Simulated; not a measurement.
# Ir4Ge8Tb4, PBE: a self-consistent calculation at fixed positions

Program: an electronic-structure code (development build), plane waves with its own PAW datasets. The cell is a slab in vacuum. It was generated, and needn't be a real material.

## Input

Lengths are in Å, energies in eV and positions fractional. Keys for the starting density, mixing and convergence are left out.

```yaml
crystal:
  lattice:
    - [9.239375, 0.0, 0.0]
    - [-4.378865, 8.587817, 0.0]
    - [0.0, 0.0, 16.109347]
  atoms:
    - { symbol: Ir, position: [0.628804, 0.908128, 0.024287] }
    - { symbol: Ir, position: [0.914044, 0.638619, 0.032293] }
    - { symbol: Ir, position: [0.514886, 0.243299, 0.154666] }
    - { symbol: Ir, position: [0.21068, 0.525971, 0.154634] }
    - { symbol: Ge, position: [0.396567, 0.004704, 0.056402] }
    - { symbol: Ge, position: [0.99126, 0.395563, 0.056009] }
    - { symbol: Ge, position: [0.734972, 0.167391, 0.127567] }
    - { symbol: Ge, position: [0.142295, 0.760076, 0.121008] }
    - { symbol: Ge, position: [0.492295, 0.651778, 0.089503] }
    - { symbol: Ge, position: [0.639752, 0.497149, 0.096703] }
    - { symbol: Tb, position: [0.865687, 0.882135, 0.152548] }
    - { symbol: Tb, position: [0.288087, 0.293183, 0.029143] }
    - { symbol: Ge, position: [0.088502, 0.283089, 0.209718] }
    - { symbol: Ge, position: [0.22311, 0.102899, 0.202303] }
    - { symbol: Tb, position: [0.451674, 0.890223, 0.212226] }
    - { symbol: Tb, position: [0.867084, 0.476919, 0.203434] }
kpoints:
  mp_grid: { grid: [3, 2, 1], shift: [0.5, 0.0, 0.0] }
magnetization:
  spin_polarized: false
scf:
  occupations: { method: fermi_dirac }
  lower_state_search: "off"
hamiltonian:
  pseudopotentials: { kind: paw }
  xc: pbe
basis:
  ecutwfc: 420
```

## Result

- Free energy: -121852.4416 eV per cell, -7615.7776 eV per atom (its zero depends on the PAW datasets)
- Energy extrapolated to zero smearing: -121850.6075 eV per cell
- Valence electrons: 256
- k-points at the start of the run: 4
- Spin: not polarised

Electrons near each atom are the smooth valence density's integral over a sphere (radii in Å: Ir 1.40, Ge 1.40, Tb 1.40). The spheres may overlap, only waves up to 11 Å⁻¹ are summed, and the values aren't ionic charges.

| Atom | Electrons |
|---|---|
| Ir 1 | 15.72 |
| Ir 2 | 15.86 |
| Ir 3 | 16.05 |
| Ir 4 | 16.11 |
| Ge 5 | 12.83 |
| Ge 6 | 12.93 |
| Ge 7 | 12.93 |
| Ge 8 | 13.05 |
| Ge 9 | 13.05 |
| Ge 10 | 13.24 |
| Tb 11 | 16.78 |
| Tb 12 | 16.81 |
| Ge 13 | 13.02 |
| Ge 14 | 12.85 |
| Tb 15 | 16.85 |
| Tb 16 | 16.93 |

Long-wave Fourier components of the smooth valence density, as the integral over the cell of the density times exp(-iG·r), in electrons:

| h k l | d, Å | Re | Im |
|---|---|---|---|
| 0 0 1 | 16.109 | 166 | -158 |
| 0 1 0 | 8.588 | -10.5 | -6.12 |
| 1 0 0 | 8.231 | -5.18 | -5.42 |
| 0 0 2 | 8.055 | 6.51 | -162 |
| 1 -1 0 | 8.041 | -22.1 | -3.52 |
| 0 1 1 | 7.578 | -20.4 | 6.35 |
| 0 1 -1 | 7.578 | -2.26 | -1.85 |
| 1 0 1 | 7.330 | -16.3 | 0.25 |
| 1 0 -1 | 7.330 | -1.71 | 3.89 |
| 1 -1 1 | 7.194 | -12.9 | 16.4 |
| 1 -1 -1 | 7.194 | -5.95 | -21.7 |
| 0 1 2 | 5.875 | -10.5 | 25.0 |
| 0 1 -2 | 5.875 | -8.19 | 1.67 |
| 1 0 2 | 5.757 | -12.4 | 15.4 |

This state isn't known to be the ground state. Spin polarisation was switched off, and a magnetic state may lie much lower.
